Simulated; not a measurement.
# In2ZnTe4, a composed functional: a self-consistent calculation at fixed positions

Program: an electronic-structure code (development build), plane waves with its own PAW datasets. The cell matches entry 1537378 of the Crystallography Open Database, at 1.012 times its volume per atom.

## Input

Lengths are in Å, energies in eV and positions fractional. Keys for the starting density, mixing and convergence are left out.

```yaml
crystal:
  lattice:
    - [0.0, 6.145947, 0.0]
    - [6.145947, 0.0, 0.0]
    - [3.072973, 3.072973, -6.143939]
  atoms:
    - { symbol: In, position: [0.5, 0.5, 0.0] }
    - { symbol: In, position: [0.75, 0.25, 0.5] }
    - { symbol: Zn, position: [0.0, 0.0, 0.0] }
    - { symbol: Te, position: [0.375, 0.375, 0.75] }
    - { symbol: Te, position: [0.625, 0.125, 0.25] }
    - { symbol: Te, position: [0.875, 0.875, 0.75] }
    - { symbol: Te, position: [0.125, 0.625, 0.25] }
kpoints:
  mp_grid: { grid: [2, 2, 2], shift: [0, 0, 0] }
magnetization:
  spin_polarized: false
scf:
  occupations: { method: methfessel_paxton, width: 0.1281 }
hamiltonian:
  pseudopotentials: { kind: paw }
  xc: { exchange: pbesol, correlation: pbesol, exx: { coeff: 0.052 } }
basis:
  ecutwfc: 420
```

## Result

The hybrid ran on the mesh above. Its free energy and density were then corrected to a 4×4×3 mesh, by adding the change that a PBEsol run showed between the two meshes.

- Free energy: -41972.8299 eV per cell, -5996.1186 eV per atom (its zero depends on the PAW datasets)
- Valence electrons: 102
- k-points at the start of the run: 4
- Spin: not polarised

Electrons near each atom are the smooth valence density's integral over a sphere (radii in Å: In 1.40, Zn 1.40, Te 1.40). The spheres may overlap, only waves up to 11 Å⁻¹ are summed, and the values aren't ionic charges.

| Atom | Electrons |
|---|---|
| In 1 | 11.64 |
| In 2 | 11.66 |
| Zn 3 | 11.21 |
| Te 4 | 14.23 |
| Te 5 | 14.23 |
| Te 6 | 14.23 |
| Te 7 | 14.23 |

Long-wave Fourier components of the smooth valence density, as its integral over the cell times exp(-iG·r), in electrons:

| h k l | d, Å | Re | Im |
|---|---|---|---|
| 0 0 1 | 6.144 | 10.8 | 0.00 |
| 0 1 0 | 5.497 | -0.14 | -10.6 |
| 0 1 1 | 5.497 | -0.14 | 10.6 |
| 1 0 1 | 5.497 | -0.14 | -10.6 |
| 1 0 0 | 5.497 | -0.14 | 10.6 |
| 1 -1 0 | 4.346 | 9.69 | 0.00 |
| 1 1 1 | 4.346 | 9.69 | 0.00 |
| 1 -1 1 | 3.548 | 26.3 | 42.9 |
| 1 -1 -1 | 3.548 | 26.3 | -42.9 |
| 1 1 0 | 3.548 | 26.3 | 42.9 |
| 1 1 2 | 3.548 | 26.3 | -42.9 |
| 1 0 2 | 3.408 | 0.66 | 8.19 |
| 0 1 2 | 3.408 | 0.66 | -8.19 |
| 0 1 -1 | 3.408 | 0.66 | 8.19 |

This state isn't known to be the ground state.
